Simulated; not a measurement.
# InLi2Au, r2SCAN: a self-consistent calculation at fixed positions

Program: an electronic-structure code (development build), plane waves with its own PAW datasets. The cell matches entry 1510190 of the Crystallography Open Database, at 1.024 times its volume per atom.

## Input

Lengths are in Å, energies in eV and positions fractional. Keys for the starting density, mixing and convergence are left out.

```yaml
crystal:
  lattice:
    - [0.0, 3.258383, 3.258383]
    - [3.258383, 0.0, 3.258383]
    - [3.258383, 3.258383, 0.0]
  atoms:
    - { symbol: In, position: [0.0, 0.0, 0.0] }
    - { symbol: Li, position: [0.25, 0.25, 0.25] }
    - { symbol: Au, position: [0.75, 0.75, 0.75] }
    - { symbol: Li, position: [0.5, 0.5, 0.5] }
kpoints:
  mp_grid: { grid: [5, 5, 5], shift: [0.0, 0.0, 0.0] }
magnetization:
  spin_polarized: false
scf:
  occupations: { method: cold, width: 0.0539 }
  lower_state_search: "off"
hamiltonian:
  pseudopotentials: { kind: paw }
  xc: r2scan
basis:
  ecutwfc: 500
```

## Result

- Free energy: -19187.6248 eV per cell, -4796.9062 eV per atom (its zero depends on the PAW datasets)
- Energy extrapolated to zero smearing: -19187.6237 eV per cell
- Valence electrons: 38
- k-points at the start of the run: 10
- Spin: not polarised

Electrons near each atom are the smooth valence density's integral over a sphere (radii in Å: In 1.40, Li 1.40, Au 1.40). The spheres may overlap, only waves up to 11 Å⁻¹ are summed, and the values aren't ionic charges.

| Atom | Electrons |
|---|---|
| In 1 | 11.54 |
| Li 2 | 2.67 |
| Au 3 | 17.90 |
| Li 4 | 2.70 |

Long-wave Fourier components of the smooth valence density, as its integral over the cell times exp(-iG·r), in electrons:

| h k l | d, Å | Re | Im |
|---|---|---|---|
| 0 1 0 | 3.763 | 6.88 | 11.8 |
| 1 0 0 | 3.763 | 6.88 | 11.8 |
| 1 1 1 | 3.763 | 6.88 | -11.8 |
| 0 0 1 | 3.763 | 6.88 | 11.8 |
| 0 1 1 | 3.258 | -4.44 | 0.00 |
| 1 0 1 | 3.258 | -4.44 | 0.00 |
| 1 1 0 | 3.258 | -4.44 | 0.00 |
| 1 1 2 | 2.304 | 17.6 | 0.00 |
| 1 2 1 | 2.304 | 17.6 | 0.00 |
| 1 -1 0 | 2.304 | 17.6 | 0.00 |
| 2 1 1 | 2.304 | 17.6 | 0.00 |
| 0 1 -1 | 2.304 | 17.6 | 0.00 |
| 1 0 -1 | 2.304 | 17.6 | 0.00 |
| 0 1 2 | 1.965 | 3.15 | -5.31 |

This state isn't known to be the ground state.
